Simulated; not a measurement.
# Ca4Si4Mg4, a composed functional: a self-consistent calculation at fixed positions

Program: an electronic-structure code (development build), plane waves with its own PAW datasets. The cell matches entry 4000953 of the Crystallography Open Database, at 0.993 times its volume per atom.

## Input

Lengths are in Å, energies in eV and positions fractional. Keys for the starting density, mixing and convergence are left out.

```yaml
crystal:
  lattice:
    - [7.42233651, 0.0, 0.0]
    - [0.0, 4.39893885, 0.0]
    - [0.0, 0.0, 8.27120203]
  atoms:
    - { symbol: Ca, position: [0.01955, 0.25, 0.68067] }
    - { symbol: Ca, position: [0.48045, 0.75, 0.18067] }
    - { symbol: Ca, position: [0.51955, 0.25, 0.81933] }
    - { symbol: Ca, position: [0.98045, 0.75, 0.31933] }
    - { symbol: Si, position: [0.27059, 0.25, 0.3856] }
    - { symbol: Si, position: [0.22941, 0.75, 0.8856] }
    - { symbol: Si, position: [0.77059, 0.25, 0.1144] }
    - { symbol: Si, position: [0.72941, 0.75, 0.6144] }
    - { symbol: Mg, position: [0.14414, 0.25, 0.06382] }
    - { symbol: Mg, position: [0.35586, 0.75, 0.56382] }
    - { symbol: Mg, position: [0.64414, 0.25, 0.43618] }
    - { symbol: Mg, position: [0.85586, 0.75, 0.93618] }
kpoints:
  mp_grid: { grid: [3, 4, 2], shift: [0.5, 0.0, 0.5] }
magnetization:
  spin_polarized: false
scf:
  occupations: { method: fermi_dirac }
  lower_state_search: "off"
hamiltonian:
  pseudopotentials: { kind: paw }
  xc: { exchange: { rpbe: 0.26, rpw86: 0.74 }, correlation: lyp }
basis:
  ecutwfc: 420
```

## Result

- Free energy: -17652.5389 eV per cell, -1471.0449 eV per atom (its zero depends on the PAW datasets)
- Energy extrapolated to zero smearing: -17652.5248 eV per cell
- Valence electrons: 96
- k-points at the start of the run: 6
- Spin: not polarised

Electrons near each atom are the smooth valence density's integral over a sphere (radii in Å: Ca 1.40, Si 1.40, Mg 1.40). The spheres may overlap, only waves up to 11 Å⁻¹ are summed, and the values aren't ionic charges.

| Atom | Electrons |
|---|---|
| Ca 1 | 8.48 |
| Ca 2 | 8.48 |
| Ca 3 | 8.48 |
| Ca 4 | 8.48 |
| Si 5 | 3.34 |
| Si 6 | 3.34 |
| Si 7 | 3.34 |
| Si 8 | 3.34 |
| Mg 9 | 9.03 |
| Mg 10 | 9.03 |
| Mg 11 | 9.03 |
| Mg 12 | 9.03 |

Long-wave Fourier components of the smooth valence density, as its integral over the cell times exp(-iG·r), in electrons:

| h k l | d, Å | Re | Im |
|---|---|---|---|
| 1 0 1 | 5.524 | 7.54 | 0.00 |
| 1 0 -1 | 5.524 | 7.54 | 0.00 |
| 0 0 2 | 4.136 | 5.63 | 0.00 |
| 0 1 1 | 3.884 | 6.68 | 0.00 |
| 0 1 -1 | 3.884 | -6.68 | 0.00 |
| 2 0 0 | 3.711 | 10.7 | 0.00 |
| 1 0 2 | 3.613 | -12.5 | 0.00 |
| 1 0 -2 | 3.613 | 12.5 | 0.00 |
| 1 1 1 | 3.441 | -15.6 | 0.00 |
| 1 1 -1 | 3.441 | -15.6 | 0.00 |
| 1 -1 1 | 3.441 | 15.6 | 0.00 |
| 1 -1 -1 | 3.441 | 15.6 | 0.00 |
| 2 0 1 | 3.386 | -4.73 | 0.00 |
| 2 0 -1 | 3.386 | 4.73 | 0.00 |

This state isn't known to be the ground state.
